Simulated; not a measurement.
# F5VHf, r2SCAN: a self-consistent calculation at fixed positions

Program: an electronic-structure code (development build), plane waves with its own PAW datasets. The cell is a crystal's, with a point defect. It was generated, and needn't be a real material.

## Input

Lengths are in Å, energies in eV and positions fractional. Keys for the starting density, mixing and convergence are left out.

```yaml
crystal:
  lattice:
    - [0.024185, 3.965867, 3.980589]
    - [3.96156, 0.020837, 3.983937]
    - [3.960967, 3.968622, 0.021431]
  atoms:
    - { symbol: F, position: [0.232684, 0.242606, 0.766112] }
    - { symbol: F, position: [0.756568, 0.744427, 0.256679] }
    - { symbol: F, position: [0.755381, 0.244335, 0.249299] }
    - { symbol: F, position: [0.242222, 0.741319, 0.261784] }
    - { symbol: F, position: [0.763899, 0.241697, 0.757102] }
    - { symbol: V, position: [0.507036, 0.486945, 0.50571] }
    - { symbol: Hf, position: [0.982636, 0.998783, 0.012235] }
kpoints:
  mp_grid: { grid: [4, 4, 4], shift: [0.5, 0.5, 0.5] }
magnetization:
  spin_polarized: false
scf:
  occupations: { method: gaussian, width: 0.0961 }
  lower_state_search: "off"
hamiltonian:
  pseudopotentials: { kind: paw }
  xc: r2scan
total_charge: 2
basis:
  ecutwfc: 500
```

## Result

- Free energy: -22716.4431 eV per cell, -3245.2062 eV per atom (its zero depends on the PAW datasets)
- Energy extrapolated to zero smearing: -22716.3925 eV per cell
- Valence electrons: 72
- k-points at the start of the run: 32
- Spin: not polarised

Electrons near each atom are the smooth valence density's integral over a sphere (radii in Å: F 0.96, V 1.40, Hf 1.40). The spheres may overlap, only waves up to 11 Å⁻¹ are summed, and the values aren't ionic charges.

| Atom | Electrons |
|---|---|
| F 1 | 6.75 |
| F 2 | 6.78 |
| F 3 | 6.77 |
| F 4 | 6.73 |
| F 5 | 6.80 |
| V 6 | 11.82 |
| Hf 7 | 24.52 |

Long-wave Fourier components of the smooth valence density, as its integral over the cell times exp(-iG·r), in electrons:

| h k l | d, Å | Re | Im |
|---|---|---|---|
| 1 1 1 | 4.597 | 12.3 | -5.81 |
| 0 1 0 | 4.565 | 11.2 | -7.18 |
| 0 0 1 | 4.564 | 11.1 | -7.82 |
| 1 0 0 | 4.560 | 12.9 | 9.21 |
| 1 1 0 | 3.971 | 35.0 | 2.16 |
| 1 0 1 | 3.957 | 35.0 | 0.23 |
| 0 1 1 | 3.949 | 47.6 | -1.65 |
| 2 1 1 | 2.809 | 8.33 | 2.08 |
| 1 2 1 | 2.809 | 19.1 | 1.06 |
| 1 1 2 | 2.804 | 19.1 | -0.76 |
| 0 1 -1 | 2.797 | 8.32 | 0.07 |
| 1 0 -1 | 2.792 | 18.8 | 2.52 |
| 1 -1 0 | 2.787 | 18.9 | 1.77 |
| 2 2 1 | 2.401 | 7.59 | -2.85 |

This state isn't known to be the ground state.
